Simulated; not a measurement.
# Ce4Ge4Rh4, PBE: a self-consistent calculation at fixed positions

Program: an electronic-structure code (development build), plane waves with its own PAW datasets. The cell is disordered. It was generated, and needn't be a real material.

## Input

Lengths are in Å, energies in eV and positions fractional. Keys for the starting density, mixing and convergence are left out.

```yaml
crystal:
  lattice:
    - [4.973284, 0.557416, -0.529758]
    - [-0.290719, 6.745078, -1.000419]
    - [-0.70451, 0.450135, 7.584541]
  atoms:
    - { symbol: Ce, position: [0.907441, 0.742415, 0.469064] }
    - { symbol: Ce, position: [0.479449, 0.129841, 0.755676] }
    - { symbol: Ce, position: [0.830136, 0.126386, 0.220618] }
    - { symbol: Ce, position: [0.434935, 0.432011, 0.438724] }
    - { symbol: Ge, position: [0.644858, 0.815109, 0.974395] }
    - { symbol: Ge, position: [0.237814, 0.541024, 0.878266] }
    - { symbol: Ge, position: [0.93126, 0.141308, 0.595349] }
    - { symbol: Ge, position: [0.175345, 0.69706, 0.153804] }
    - { symbol: Rh, position: [0.268602, 0.268906, 0.074376] }
    - { symbol: Rh, position: [0.74476, 0.506324, 0.80409] }
    - { symbol: Rh, position: [0.36171, 0.943685, 0.389647] }
    - { symbol: Rh, position: [0.034685, 0.972446, 0.890534] }
kpoints:
  mp_grid: { grid: [4, 3, 3], shift: [0.0, 0.5, 0.5] }
magnetization:
  spin_polarized: false
scf:
  occupations: { method: fermi_dirac }
  lower_state_search: "off"
hamiltonian:
  pseudopotentials: { kind: paw }
  xc: pbe
basis:
  ecutwfc: 420
```

## Result

- Free energy: -69097.0366 eV per cell, -5758.0864 eV per atom (its zero depends on the PAW datasets)
- Energy extrapolated to zero smearing: -69096.6680 eV per cell
- Valence electrons: 172
- k-points at the start of the run: 19
- Spin: not polarised

Electrons near each atom are the smooth valence density's integral over a sphere (radii in Å: Ce 1.40, Ge 1.40, Rh 1.40). The spheres may overlap, only waves up to 11 Å⁻¹ are summed, and the values aren't ionic charges.

| Atom | Electrons |
|---|---|
| Ce 1 | 9.45 |
| Ce 2 | 9.58 |
| Ce 3 | 9.49 |
| Ce 4 | 9.50 |
| Ge 5 | 13.07 |
| Ge 6 | 13.16 |
| Ge 7 | 13.19 |
| Ge 8 | 13.11 |
| Rh 9 | 16.33 |
| Rh 10 | 16.26 |
| Rh 11 | 16.26 |
| Rh 12 | 16.36 |

Long-wave Fourier components of the smooth valence density, as its integral over the cell times exp(-iG·r), in electrons:

| h k l | d, Å | Re | Im |
|---|---|---|---|
| 0 0 1 | 7.474 | 21.2 | 9.84 |
| 0 1 0 | 6.785 | 13.3 | 2.12 |
| 0 1 -1 | 5.207 | -15.3 | 15.9 |
| 1 0 0 | 4.930 | 7.54 | -14.6 |
| 0 1 1 | 4.859 | -3.43 | -2.55 |
| 1 0 -1 | 4.514 | 25.6 | -17.0 |
| 1 1 0 | 4.125 | 6.74 | 5.37 |
| 1 1 -1 | 3.954 | -19.2 | 8.45 |
| 1 -1 0 | 3.864 | 12.1 | 0.53 |
| 1 0 1 | 3.806 | -17.0 | -4.25 |
| 0 0 2 | 3.737 | 11.4 | 21.3 |
| 1 -1 -1 | 3.589 | 9.03 | -3.19 |
| 0 2 0 | 3.393 | 9.86 | -8.01 |
| 0 1 -2 | 3.374 | 29.8 | 7.79 |

This state isn't known to be the ground state.
